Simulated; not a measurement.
# La6I6Ru2, r2SCAN: a self-consistent calculation at fixed positions

Program: an electronic-structure code (development build), plane waves with its own PAW datasets. The cell is strained, with displaced atoms. It was generated, and needn't be a real material.

## Input

Lengths are in Å, energies in eV and positions fractional. Keys for the starting density, mixing and convergence are left out.

```yaml
crystal:
  lattice:
    - [9.37723613, 0.10377471, 0.18187147]
    - [0.04828195, 4.18609392, -0.01323296]
    - [-0.50536674, -0.04625284, 12.07343844]
  atoms:
    - { symbol: La, position: [0.09910313, 0.25254596, 0.89065271] }
    - { symbol: La, position: [0.89712921, 0.74559407, 0.11134912] }
    - { symbol: La, position: [0.12091077, 0.24854803, 0.33458908] }
    - { symbol: La, position: [0.8782405, 0.75096721, 0.66284662] }
    - { symbol: La, position: [0.32010133, 0.75225843, 0.12013513] }
    - { symbol: La, position: [0.68068322, 0.24758343, 0.87761805] }
    - { symbol: I, position: [0.38899588, 0.74714588, 0.86513149] }
    - { symbol: I, position: [0.61007327, 0.25226048, 0.13472718] }
    - { symbol: I, position: [0.37817621, 0.74807419, 0.38311727] }
    - { symbol: I, position: [0.62471238, 0.25188881, 0.6150086] }
    - { symbol: I, position: [0.13630147, 0.25217543, 0.61987854] }
    - { symbol: I, position: [0.86200989, 0.74581873, 0.38036539] }
    - { symbol: Ru, position: [0.1146666, 0.25081112, 0.12535001] }
    - { symbol: Ru, position: [0.88777265, 0.74722993, 0.87358301] }
kpoints:
  mp_grid: { grid: [2, 4, 2], shift: [0.0, 0.5, 0.5] }
magnetization:
  spin_polarized: false
scf:
  occupations: { method: fermi_dirac, width: 0.0369 }
  lower_state_search: "off"
hamiltonian:
  pseudopotentials: { kind: paw }
  xc: r2scan
basis:
  ecutwfc: 500
```

## Result

- Free energy: -94555.2094 eV per cell, -6753.9435 eV per atom (its zero depends on the PAW datasets)
- Energy extrapolated to zero smearing: -94555.2069 eV per cell
- Valence electrons: 200
- k-points at the start of the run: 8
- Spin: not polarised

Electrons near each atom are the smooth valence density's integral over a sphere (radii in Å: La 1.40, I 1.40, Ru 1.40). The spheres may overlap, only waves up to 11 Å⁻¹ are summed, and the values aren't ionic charges.

| Atom | Electrons |
|---|---|
| La 1 | 8.33 |
| La 2 | 8.31 |
| La 3 | 8.38 |
| La 4 | 8.38 |
| La 5 | 8.29 |
| La 6 | 8.28 |
| I 7 | 15.19 |
| I 8 | 15.19 |
| I 9 | 15.17 |
| I 10 | 15.17 |
| I 11 | 15.18 |
| I 12 | 15.18 |
| Ru 13 | 15.50 |
| Ru 14 | 15.49 |

Long-wave Fourier components of the smooth valence density, as its integral over the cell times exp(-iG·r), in electrons:

| h k l | d, Å | Re | Im |
|---|---|---|---|
| 0 0 1 | 12.081 | 15.2 | -0.12 |
| 1 0 0 | 9.375 | 18.0 | 0.30 |
| 1 0 -1 | 7.488 | 13.6 | -1.05 |
| 1 0 1 | 7.328 | -11.4 | -0.17 |
| 0 0 2 | 6.040 | -2.64 | -0.12 |
| 1 0 -2 | 5.130 | -4.15 | 0.14 |
| 1 0 2 | 5.027 | 0.40 | -0.04 |
| 2 0 0 | 4.687 | 1.01 | 0.07 |
| 2 0 -1 | 4.403 | 3.28 | -0.02 |
| 2 0 1 | 4.338 | 6.24 | 0.10 |
| 0 1 0 | 4.185 | -1.51 | -0.01 |
| 0 0 3 | 4.027 | -9.67 | 0.25 |
| 0 1 -1 | 3.963 | -3.12 | -0.06 |
| 0 1 1 | 3.946 | 3.11 | -0.05 |

This state isn't known to be the ground state.
